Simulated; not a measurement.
# O4Tm2Rb2, r2SCAN: a self-consistent calculation at fixed positions

Program: an electronic-structure code (development build), plane waves with its own PAW datasets. The cell is strained, with displaced atoms. It was generated, and needn't be a real material.

## Input

Lengths are in Å, energies in eV and positions fractional. Keys for the starting density, mixing and convergence are left out.

```yaml
crystal:
  lattice:
    - [5.287079, 3.030966, -0.032023]
    - [-1.769473, 3.043286, 0.001782]
    - [-0.028218, -2.041281, 6.577585]
  atoms:
    - { symbol: O, position: [0.11071, 0.321802, 0.697067] }
    - { symbol: O, position: [0.603768, 0.878584, 0.674302] }
    - { symbol: O, position: [0.368154, 0.152802, 0.325359] }
    - { symbol: O, position: [0.876361, 0.691072, 0.346377] }
    - { symbol: Tm, position: [0.279545, 0.735887, 0.508891] }
    - { symbol: Tm, position: [0.768298, 0.193959, 0.491351] }
    - { symbol: Rb, position: [0.987066, 0.947075, 0.992349] }
    - { symbol: Rb, position: [0.485677, 0.494335, 0.982911] }
kpoints:
  mp_grid: { grid: [3, 5, 3], shift: [0.5, 0.0, 0.0] }
magnetization:
  spin_polarized: false
scf:
  occupations: { method: fermi_dirac }
  lower_state_search: standard
hamiltonian:
  pseudopotentials: { kind: paw }
  xc: r2scan
basis:
  ecutwfc: 500
```

## Result

- Free energy: -34684.1361 eV per cell, -4335.5170 eV per atom (its zero depends on the PAW datasets)
- Energy extrapolated to zero smearing: -34683.8219 eV per cell
- Valence electrons: 88
- k-points at the start of the run: 23
- Spin: not polarised

Electrons near each atom are the smooth valence density's integral over a sphere (radii in Å: O 0.95, Tm 1.40, Rb 1.40). The spheres may overlap, only waves up to 11 Å⁻¹ are summed, and the values aren't ionic charges.

| Atom | Electrons |
|---|---|
| O 1 | 5.64 |
| O 2 | 5.71 |
| O 3 | 5.65 |
| O 4 | 5.72 |
| Tm 5 | 20.93 |
| Tm 6 | 21.09 |
| Rb 7 | 7.51 |
| Rb 8 | 7.52 |

Long-wave Fourier components of the smooth valence density, as the integral over the cell of the density times exp(-iG·r), in electrons:

| h k l | d, Å | Re | Im |
|---|---|---|---|
| 0 0 1 | 6.573 | -37.3 | 1.91 |
| 1 0 0 | 6.013 | -1.34 | -0.28 |
| 1 0 -1 | 4.847 | -0.58 | -0.53 |
| 1 0 1 | 4.115 | 3.33 | -1.38 |
| 0 1 0 | 3.401 | 6.51 | 1.89 |
| 0 1 -1 | 3.400 | -5.27 | 0.18 |
| 0 0 2 | 3.286 | 30.6 | 2.90 |
| 1 0 -2 | 3.104 | 2.22 | 0.32 |
| 1 -1 0 | 3.023 | -17.6 | 10.8 |
| 1 1 -1 | 3.007 | -19.4 | -0.60 |
| 2 0 0 | 3.006 | -19.9 | 10.9 |
| 2 0 -1 | 2.920 | 21.1 | -11.6 |
| 1 -1 1 | 2.914 | 19.7 | -12.4 |
| 1 1 0 | 2.902 | 20.8 | 4.30 |

This state isn't known to be the ground state. Spin polarisation was switched off, and a magnetic state may lie much lower.
